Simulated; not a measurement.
# V2Na2F4O4, PBE: a self-consistent calculation at fixed positions

Program: an electronic-structure code (development build), plane waves with its own PAW datasets. The cell matches entry 2019932 of the Crystallography Open Database, at 1.000 times its volume per atom.

## Input

Lengths are in Å, energies in eV and positions fractional. Keys for the starting density, mixing and convergence are left out.

```yaml
crystal:
  lattice:
    - [6.369, 0.0, 0.0]
    - [0.0, 3.625, 0.0]
    - [-2.50479, 0.0, 6.74599]
  atoms:
    - { symbol: V, position: [0.36125, 0.25, 0.28387] }
    - { symbol: V, position: [0.63875, 0.75, 0.71613] }
    - { symbol: Na, position: [0.135, 0.25, 0.70839] }
    - { symbol: Na, position: [0.865, 0.75, 0.29161] }
    - { symbol: F, position: [0.1213, 0.25, 0.3815] }
    - { symbol: F, position: [0.8787, 0.75, 0.6185] }
    - { symbol: F, position: [0.6398, 0.25, 0.2589] }
    - { symbol: F, position: [0.3602, 0.75, 0.7411] }
    - { symbol: O, position: [0.5938, 0.25, 0.643] }
    - { symbol: O, position: [0.4062, 0.75, 0.357] }
    - { symbol: O, position: [0.2142, 0.25, 0.0565] }
    - { symbol: O, position: [0.7858, 0.75, 0.9435] }
kpoints:
  mp_grid: { grid: [3, 5, 3], shift: [0.0, 0.0, 0.5] }
magnetization:
  spin_polarized: false
scf:
  occupations: { method: methfessel_paxton, width: 0.0492 }
  lower_state_search: "off"
hamiltonian:
  pseudopotentials: { kind: paw }
  xc: pbe
basis:
  ecutwfc: 420
```

## Result

- Free energy: -14311.0261 eV per cell, -1192.5855 eV per atom (its zero depends on the PAW datasets)
- Energy extrapolated to zero smearing: -14311.0261 eV per cell
- Valence electrons: 96
- k-points at the start of the run: 15
- Spin: not polarised

Electrons near each atom are the smooth valence density's integral over a sphere (radii in Å: V 1.40, Na 1.40, F 0.96, O 0.95). The spheres may overlap, only waves up to 11 Å⁻¹ are summed, and the values aren't ionic charges.

| Atom | Electrons |
|---|---|
| V 1 | 14.30 |
| V 2 | 14.30 |
| Na 3 | 8.36 |
| Na 4 | 8.36 |
| F 5 | 6.73 |
| F 6 | 6.73 |
| F 7 | 6.73 |
| F 8 | 6.73 |
| O 9 | 5.69 |
| O 10 | 5.69 |
| O 11 | 5.72 |
| O 12 | 5.72 |

Long-wave Fourier components of the smooth valence density, as the integral over the cell of the density times exp(-iG·r), in electrons:

| h k l | d, Å | Re | Im |
|---|---|---|---|
| 0 0 1 | 6.746 | -16.1 | 0.00 |
| 1 0 0 | 5.971 | -9.41 | 0.00 |
| 1 0 -1 | 5.527 | 11.2 | 0.00 |
| 1 0 1 | 3.854 | -6.38 | 0.00 |
| 1 0 -2 | 3.505 | 7.51 | 0.00 |
| 0 0 2 | 3.373 | -33.5 | 0.00 |
| 0 1 1 | 3.193 | -18.2 | 0.00 |
| 0 1 -1 | 3.193 | 18.2 | 0.00 |
| 2 0 -1 | 3.168 | -25.0 | 0.00 |
| 1 1 0 | 3.099 | -25.6 | 0.00 |
| 1 -1 0 | 3.099 | 25.6 | 0.00 |
| 1 1 -1 | 3.031 | -14.8 | 0.00 |
| 1 -1 -1 | 3.031 | 14.8 | 0.00 |
| 2 0 0 | 2.985 | -10.6 | 0.00 |

This state isn't known to be the ground state.
